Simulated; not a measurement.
# O2H2Ca, r2SCAN: a self-consistent calculation at fixed positions

Program: an electronic-structure code (development build), plane waves with its own PAW datasets. The cell is strained, with displaced atoms. It was generated, and needn't be a real material.

## Input

Lengths are in Å, energies in eV and positions fractional. Keys for the starting density, mixing and convergence are left out.

```yaml
crystal:
  lattice:
    - [3.523512, -0.023281, -0.049627]
    - [-1.781918, 3.126353, 0.050927]
    - [-0.067907, 0.04126, 5.015288]
  atoms:
    - { symbol: O, position: [0.33144, 0.664516, 0.763677] }
    - { symbol: O, position: [0.664297, 0.331755, 0.233149] }
    - { symbol: H, position: [0.332381, 0.665833, 0.573337] }
    - { symbol: H, position: [0.66623, 0.33224, 0.426365] }
    - { symbol: Ca, position: [0.002455, 0.997421, 0.997633] }
kpoints:
  mp_grid: { grid: [6, 6, 4], shift: [0.5, 0.0, 0.0] }
magnetization:
  spin_polarized: false
scf:
  occupations: { method: fermi_dirac }
  lower_state_search: "off"
hamiltonian:
  pseudopotentials: { kind: paw }
  xc: r2scan
basis:
  ecutwfc: 500
```

## Result

- Free energy: -2995.5911 eV per cell, -599.1182 eV per atom (its zero depends on the PAW datasets)
- Energy extrapolated to zero smearing: -2995.5911 eV per cell
- Valence electrons: 24
- k-points at the start of the run: 72
- Spin: not polarised

Electrons near each atom are the smooth valence density's integral over a sphere (radii in Å: O 0.95, H 0.66, Ca 1.40). The spheres may overlap, only waves up to 11 Å⁻¹ are summed, and the values aren't ionic charges.

| Atom | Electrons |
|---|---|
| O 1 | 5.89 |
| O 2 | 5.87 |
| H 3 | 1.09 |
| H 4 | 1.05 |
| Ca 5 | 8.56 |

Long-wave Fourier components of the smooth valence density, as the integral over the cell of the density times exp(-iG·r), in electrons:

| h k l | d, Å | Re | Im |
|---|---|---|---|
| 0 0 1 | 5.013 | 7.49 | 0.12 |
| 0 1 0 | 3.114 | 0.58 | 0.04 |
| 1 -1 0 | 3.083 | 0.61 | -0.18 |
| 1 0 0 | 3.049 | 0.56 | -0.16 |
| 0 1 1 | 2.665 | -2.53 | -0.01 |
| 1 -1 -1 | 2.664 | 12.8 | -0.29 |
| 0 1 -1 | 2.626 | 12.6 | 0.02 |
| 1 0 -1 | 2.624 | -2.49 | -0.17 |
| 1 -1 1 | 2.589 | -2.48 | -0.17 |
| 1 0 1 | 2.587 | 12.4 | 0.16 |
| 0 0 2 | 2.507 | -2.70 | -0.01 |
| 1 -1 -2 | 1.976 | 6.87 | -0.29 |
| 0 1 2 | 1.968 | 5.77 | 0.23 |
| 1 0 -2 | 1.952 | 5.70 | -0.17 |

This state isn't known to be the ground state.
